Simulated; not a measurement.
# KCuO3, PBE0: a self-consistent calculation at fixed positions

Program: an electronic-structure code (development build), plane waves with its own PAW datasets. The cell is a known structure type with other elements put in, at an estimated volume. It was generated, and needn't be a real material.

## Input

Lengths are in Å, energies in eV and positions fractional. Keys for the starting density, mixing and convergence are left out.

```yaml
crystal:
  lattice:
    - [4.01672, 0.0, 0.0]
    - [0.010161, 4.01671, 0.0]
    - [0.010161, 0.010141, 4.01669]
  atoms:
    - { symbol: K, position: [0.0, 0.0, 0.0] }
    - { symbol: Cu, position: [0.487, 0.487, 0.487], spin: 1.0 }
    - { symbol: O, position: [0.5092, 0.5092, 0.0189] }
    - { symbol: O, position: [0.0189, 0.5092, 0.5092] }
    - { symbol: O, position: [0.5092, 0.0189, 0.5092] }
kpoints:
  mp_grid: { grid: [5, 5, 5], shift: [0, 0, 0] }
magnetization:
  spin_polarized: true
scf:
  occupations: { method: fermi_dirac }
hamiltonian:
  pseudopotentials: { kind: paw }
  xc: pbe0
basis:
  ecutwfc: 420
```

## Result

- Free energy: -9857.8751 eV per cell, -1971.5750 eV per atom (its zero depends on the PAW datasets)
- Energy extrapolated to zero smearing: -9857.8749 eV per cell
- Valence electrons: 46
- k-points at the start of the run: 19
- Spin: collinear
- Total spin moment of the cell: about 4.0 μB

Electrons near each atom are the smooth valence density's integral over a sphere (radii in Å: K 1.40, Cu 1.40, O 0.95). The spheres may overlap, only waves up to 11 Å⁻¹ are summed, and the values aren't ionic charges. The spin moments are the program's own, from other spheres that don't overlap.

| Atom | Electrons | Spin moment, μB |
|---|---|---|
| K 1 | 7.82 | 0.00 |
| Cu 2 | 19.15 | 1.00 |
| O 3 | 5.50 | 0.81 |
| O 4 | 5.47 | 0.88 |
| O 5 | 5.45 | 0.94 |

Long-wave Fourier components of the smooth valence density, as its integral over the cell times exp(-iG·r), in electrons:

| h k l | d, Å | Re | Im |
|---|---|---|---|
| 0 0 1 | 4.017 | -14.7 | -1.32 |
| 1 0 0 | 4.017 | -14.7 | -1.31 |
| 0 1 0 | 4.017 | -14.7 | -1.32 |
| 1 0 1 | 2.844 | 14.2 | 3.35 |
| 1 1 0 | 2.844 | 14.6 | 3.29 |
| 0 1 1 | 2.844 | 14.5 | 3.31 |
| 1 0 -1 | 2.837 | 14.5 | 0.00 |
| 0 1 -1 | 2.837 | 14.5 | 0.00 |
| 1 -1 0 | 2.837 | 14.6 | -0.01 |
| 1 1 1 | 2.325 | 1.86 | -5.58 |
| 1 -1 -1 | 2.317 | 1.97 | 1.89 |
| 1 1 -1 | 2.317 | 1.96 | -1.89 |
| 1 -1 1 | 2.317 | 1.65 | -1.87 |
| 0 0 2 | 2.008 | 23.2 | 0.42 |

This state isn't known to be the ground state.
